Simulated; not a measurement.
# FeF6Rb2Na, PBEsol: a self-consistent calculation at fixed positions

Program: an electronic-structure code (development build), plane waves with its own PAW datasets. The cell matches entry 1518172 of the Crystallography Open Database, at 0.990 times its volume per atom.

## Input

Lengths are in Å, energies in eV and positions fractional. Keys for the starting density, mixing and convergence are left out.

```yaml
crystal:
  lattice:
    - [0.0, 4.217445, 4.217445]
    - [4.217445, 0.0, 4.217445]
    - [4.217445, 4.217445, 0.0]
  atoms:
    - { symbol: Fe, position: [0.0, 0.0, 0.0] }
    - { symbol: F, position: [0.7716, 0.2284, 0.2284] }
    - { symbol: F, position: [0.2284, 0.7716, 0.2284] }
    - { symbol: F, position: [0.2284, 0.7716, 0.7716] }
    - { symbol: F, position: [0.7716, 0.2284, 0.7716] }
    - { symbol: F, position: [0.2284, 0.2284, 0.7716] }
    - { symbol: F, position: [0.7716, 0.7716, 0.2284] }
    - { symbol: Rb, position: [0.25, 0.25, 0.25] }
    - { symbol: Rb, position: [0.75, 0.75, 0.75] }
    - { symbol: Na, position: [0.5, 0.5, 0.5] }
kpoints:
  mp_grid: { grid: [4, 4, 4], shift: [0.0, 0.0, 0.0] }
magnetization:
  spin_polarized: false
scf:
  occupations: { method: fermi_dirac, width: 0.0779 }
  lower_state_search: "off"
hamiltonian:
  pseudopotentials: { kind: paw }
  xc: pbesol
basis:
  ecutwfc: 420
```

## Result

- Free energy: -17169.5146 eV per cell, -1716.9515 eV per atom (its zero depends on the PAW datasets)
- Energy extrapolated to zero smearing: -17169.4115 eV per cell
- Valence electrons: 85
- k-points at the start of the run: 8
- Spin: not polarised

Electrons near each atom are the smooth valence density's integral over a sphere (radii in Å: Fe 1.40, F 0.96, Rb 1.40, Na 1.40). The spheres may overlap, only waves up to 11 Å⁻¹ are summed, and the values aren't ionic charges.

| Atom | Electrons |
|---|---|
| Fe 1 | 16.42 |
| F 2 | 6.68 |
| F 3 | 6.68 |
| F 4 | 6.68 |
| F 5 | 6.68 |
| F 6 | 6.68 |
| F 7 | 6.68 |
| Rb 8 | 7.46 |
| Rb 9 | 7.46 |
| Na 10 | 8.42 |

Long-wave Fourier components of the smooth valence density, as its integral over the cell times exp(-iG·r), in electrons:

| h k l | d, Å | Re | Im |
|---|---|---|---|
| 0 0 1 | 4.870 | 11.1 | 0.00 |
| 0 1 0 | 4.870 | 11.1 | 0.00 |
| 1 0 0 | 4.870 | 11.1 | 0.00 |
| 1 1 1 | 4.870 | 11.1 | 0.00 |
| 0 1 1 | 4.217 | 21.7 | 0.00 |
| 1 0 1 | 4.217 | 21.7 | 0.00 |
| 1 1 0 | 4.217 | 21.7 | 0.00 |
| 0 1 -1 | 2.982 | 15.9 | 0.00 |
| 1 0 -1 | 2.982 | 15.9 | 0.00 |
| 1 1 2 | 2.982 | 15.9 | 0.00 |
| 1 2 1 | 2.982 | 15.9 | 0.00 |
| 1 -1 0 | 2.982 | 15.9 | 0.00 |
| 2 1 1 | 2.982 | 15.9 | 0.00 |
| 0 1 2 | 2.543 | 2.73 | 0.00 |

This state isn't known to be the ground state.
